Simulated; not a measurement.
# Ir4B4Cu4, r2SCAN: a self-consistent calculation at fixed positions

Program: an electronic-structure code (development build), plane waves with its own PAW datasets. The cell is strained, with displaced atoms. It was generated, and needn't be a real material.

## Input

Lengths are in Å, energies in eV and positions fractional. Keys for the starting density, mixing and convergence are left out.

```yaml
crystal:
  lattice:
    - [0.122372, 4.217828, 3.043256]
    - [-0.025078, -4.481638, 3.398422]
    - [4.815968, 0.216062, -3.146079]
  atoms:
    - { symbol: Ir, position: [0.627535, 0.609356, 0.259797] }
    - { symbol: Ir, position: [0.366846, 0.403659, 0.755021] }
    - { symbol: Ir, position: [0.163211, 0.619395, 0.241665] }
    - { symbol: Ir, position: [0.364518, 0.884595, 0.78551] }
    - { symbol: B, position: [0.606529, 0.269868, 0.94824] }
    - { symbol: B, position: [0.366315, 0.757753, 0.01271] }
    - { symbol: B, position: [0.475088, 0.594157, 0.482816] }
    - { symbol: B, position: [0.07483, 0.932701, 0.45536] }
    - { symbol: Cu, position: [0.881344, 0.587148, 0.781362] }
    - { symbol: Cu, position: [0.904928, 0.150965, 0.304182] }
    - { symbol: Cu, position: [0.871515, 0.078876, 0.78716] }
    - { symbol: Cu, position: [0.31102, 0.121956, 0.249863] }
kpoints:
  mp_grid: { grid: [4, 4, 4], shift: [0.0, 0.0, 0.0] }
magnetization:
  spin_polarized: false
scf:
  occupations: { method: fermi_dirac }
  lower_state_search: "off"
hamiltonian:
  pseudopotentials: { kind: paw }
  xc: r2scan
basis:
  ecutwfc: 500
```

## Result

- Free energy: -74942.0319 eV per cell, -6245.1693 eV per atom (its zero depends on the PAW datasets)
- Energy extrapolated to zero smearing: -74941.9856 eV per cell
- Valence electrons: 156
- k-points at the start of the run: 36
- Spin: not polarised

Electrons near each atom are the smooth valence density's integral over a sphere (radii in Å: Ir 1.40, B 1.15, Cu 1.40). The spheres may overlap, only waves up to 11 Å⁻¹ are summed, and the values aren't ionic charges.

| Atom | Electrons |
|---|---|
| Ir 1 | 17.06 |
| Ir 2 | 16.73 |
| Ir 3 | 16.77 |
| Ir 4 | 17.06 |
| B 5 | 3.74 |
| B 6 | 4.25 |
| B 7 | 4.30 |
| B 8 | 3.28 |
| Cu 9 | 18.73 |
| Cu 10 | 18.74 |
| Cu 11 | 18.61 |
| Cu 12 | 18.91 |

Long-wave Fourier components of the smooth valence density, as its integral over the cell times exp(-iG·r), in electrons:

| h k l | d, Å | Re | Im |
|---|---|---|---|
| 0 0 1 | 4.861 | 4.93 | -0.44 |
| 0 1 0 | 4.716 | 1.08 | -3.41 |
| 0 1 -1 | 4.696 | 6.57 | 6.68 |
| 1 0 0 | 4.510 | 8.11 | -5.87 |
| 1 0 -1 | 4.345 | 9.24 | -1.79 |
| 1 -1 0 | 4.337 | 6.74 | 3.96 |
| 1 -1 1 | 3.296 | -6.32 | -11.8 |
| 1 1 -1 | 3.212 | 8.64 | 4.14 |
| 1 -1 -1 | 3.179 | -8.31 | 2.31 |
| 0 1 1 | 2.781 | -9.89 | -1.09 |
| 1 0 1 | 2.773 | -15.2 | 2.44 |
| 0 1 -2 | 2.770 | -6.86 | -1.77 |
| 1 1 0 | 2.720 | 7.71 | -9.79 |
| 0 2 -1 | 2.689 | 38.6 | -16.2 |

This state isn't known to be the ground state.
